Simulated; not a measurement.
# WI6Nb2, PBE +U: a self-consistent calculation at fixed positions

Program: an electronic-structure code (development build), plane waves with its own PAW datasets. The cell is a known structure type with other elements put in, at an estimated volume. It was generated, and needn't be a real material.

## Input

Lengths are in Å, energies in eV and positions fractional. Keys for the starting density, mixing and convergence are left out.

```yaml
crystal:
  lattice:
    - [0.0, 5.34278705, 5.34278705]
    - [5.34278705, 0.0, 5.34278705]
    - [5.34278705, 5.34278705, 0.0]
  atoms:
    - { symbol: W, position: [0.0, 0.0, 0.0], spin: 1.0 }
    - { symbol: I, position: [0.76322, 0.23678, 0.23678] }
    - { symbol: I, position: [0.23678, 0.76322, 0.23678] }
    - { symbol: I, position: [0.23678, 0.76322, 0.76322] }
    - { symbol: I, position: [0.76322, 0.23678, 0.76322] }
    - { symbol: I, position: [0.23678, 0.23678, 0.76322] }
    - { symbol: I, position: [0.76322, 0.76322, 0.23678] }
    - { symbol: Nb, position: [0.25, 0.25, 0.25], spin: 1.0 }
    - { symbol: Nb, position: [0.75, 0.75, 0.75], spin: -1.0 }
kpoints:
  mp_grid: { grid: [3, 3, 3], shift: [0.0, 0.0, 0.0] }
magnetization:
  spin_polarized: true
scf:
  occupations: { method: methfessel_paxton, width: 0.0418 }
hamiltonian:
  pseudopotentials: { kind: paw }
  xc: pbe
  hubbard:
    projectors: all-electron-ortho-atomic
    sites: [{ species: Nb, l: d, u_eff: 2.83 }]
basis:
  ecutwfc: 420
```

## Result

- Free energy: -64555.5668 eV per cell, -7172.8408 eV per atom (its zero depends on the PAW datasets)
- Energy extrapolated to zero smearing: -64555.5664 eV per cell
- Valence electrons: 142
- k-points at the start of the run: 14 (the crystal's symmetry wasn't imposed)
- Spin: collinear
- Total spin moment of the cell: about -0.2 μB

Electrons near each atom are the smooth valence density's integral over a sphere (radii in Å: W 1.40, I 1.40, Nb 1.40). The spheres may overlap, only waves up to 11 Å⁻¹ are summed, and the values aren't ionic charges. The spin moments are the program's own, from other spheres that don't overlap.

| Atom | Electrons | Spin moment, μB |
|---|---|---|
| W 1 | 12.91 | -0.13 |
| I 2 | 15.21 | -0.01 |
| I 3 | 15.21 | 0.00 |
| I 4 | 15.21 | 0.00 |
| I 5 | 15.20 | 0.00 |
| I 6 | 15.20 | 0.00 |
| I 7 | 15.21 | 0.00 |
| Nb 8 | 10.98 | 3.41 |
| Nb 9 | 10.98 | -3.42 |

Long-wave Fourier components of the smooth valence density, as its integral over the cell times exp(-iG·r), in electrons:

| h k l | d, Å | Re | Im |
|---|---|---|---|
| 0 0 1 | 6.169 | 19.1 | 0.05 |
| 0 1 0 | 6.169 | 19.1 | -0.06 |
| 1 0 0 | 6.169 | 19.1 | 0.00 |
| 1 1 1 | 6.169 | 19.1 | 0.00 |
| 0 1 1 | 5.343 | 19.3 | 0.00 |
| 1 0 1 | 5.343 | 19.3 | 0.01 |
| 1 1 0 | 5.343 | 19.3 | -0.01 |
| 0 1 -1 | 3.778 | 2.59 | 0.01 |
| 1 0 -1 | 3.778 | 2.43 | 0.01 |
| 1 1 2 | 3.778 | 2.43 | -0.01 |
| 1 2 1 | 3.778 | 2.43 | 0.01 |
| 1 -1 0 | 3.778 | 2.43 | -0.01 |
| 2 1 1 | 3.778 | 2.27 | 0.00 |
| 0 1 2 | 3.222 | 6.23 | -0.21 |

This state isn't known to be the ground state.
